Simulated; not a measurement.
# La4Cu4Si4, PBE: a self-consistent calculation at fixed positions

Program: an electronic-structure code (development build), plane waves with its own PAW datasets. The cell is a slab in vacuum. It was generated, and needn't be a real material.

## Input

Lengths are in Å, energies in eV and positions fractional. Keys for the starting density, mixing and convergence are left out.

```yaml
crystal:
  lattice:
    - [8.08478, 0.0, 0.0]
    - [-0.077157, -4.206589, 0.0]
    - [0.0, 0.0, 19.559279]
  atoms:
    - { symbol: La, position: [0.959606, 0.907152, 0.015133] }
    - { symbol: La, position: [0.012429, 0.377496, 0.196189] }
    - { symbol: La, position: [0.486539, 0.948004, 0.041813] }
    - { symbol: La, position: [0.485075, 0.361798, 0.222284] }
    - { symbol: Cu, position: [0.278864, 0.443837, 0.110419] }
    - { symbol: Cu, position: [0.27429, 0.857996, 0.271477] }
    - { symbol: Cu, position: [0.74846, 0.926942, 0.155719] }
    - { symbol: Cu, position: [0.807899, 0.328962, 0.339635] }
    - { symbol: Si, position: [0.751921, 0.345537, 0.100702] }
    - { symbol: Si, position: [0.78833, 0.834458, 0.282033] }
    - { symbol: Si, position: [0.252502, 0.904949, 0.156313] }
    - { symbol: Si, position: [0.289788, 0.394602, 0.331392] }
kpoints:
  mp_grid: { grid: [3, 4, 1], shift: [0.0, 0.0, 0.0] }
magnetization:
  spin_polarized: false
scf:
  occupations: { method: fermi_dirac }
  lower_state_search: "off"
hamiltonian:
  pseudopotentials: { kind: paw }
  xc: pbe
basis:
  ecutwfc: 420
```

## Result

- Free energy: -54041.8351 eV per cell, -4503.4863 eV per atom (its zero depends on the PAW datasets)
- Energy extrapolated to zero smearing: -54041.6227 eV per cell
- Valence electrons: 136
- k-points at the start of the run: 7
- Spin: not polarised

Electrons near each atom are the smooth valence density's integral over a sphere (radii in Å: La 1.40, Cu 1.40, Si 1.40). The spheres may overlap, only waves up to 11 Å⁻¹ are summed, and the values aren't ionic charges.

| Atom | Electrons |
|---|---|
| La 1 | 8.15 |
| La 2 | 8.32 |
| La 3 | 8.25 |
| La 4 | 8.36 |
| Cu 5 | 18.87 |
| Cu 6 | 18.78 |
| Cu 7 | 18.84 |
| Cu 8 | 18.29 |
| Si 9 | 3.66 |
| Si 10 | 3.18 |
| Si 11 | 3.77 |
| Si 12 | 3.13 |

Long-wave Fourier components of the smooth valence density, as its integral over the cell times exp(-iG·r), in electrons:

| h k l | d, Å | Re | Im |
|---|---|---|---|
| 0 0 1 | 19.559 | 41.3 | -99.6 |
| 0 0 2 | 9.780 | -33.6 | -32.5 |
| 1 0 0 | 8.083 | -0.14 | -0.78 |
| 1 0 1 | 7.471 | -5.70 | -5.94 |
| 1 0 -1 | 7.471 | -2.27 | -8.64 |
| 0 0 3 | 6.520 | 1.85 | -2.66 |
| 1 0 2 | 6.231 | -8.98 | 11.6 |
| 1 0 -2 | 6.231 | 11.3 | -4.59 |
| 1 0 3 | 5.075 | 12.8 | 4.39 |
| 1 0 -3 | 5.075 | -1.80 | 2.82 |
| 0 0 4 | 4.890 | -10.3 | -17.5 |
| 0 1 0 | 4.207 | 4.17 | -3.91 |
| 1 0 4 | 4.184 | -13.2 | -14.6 |
| 1 0 -4 | 4.184 | 6.91 | -20.5 |

This state isn't known to be the ground state.
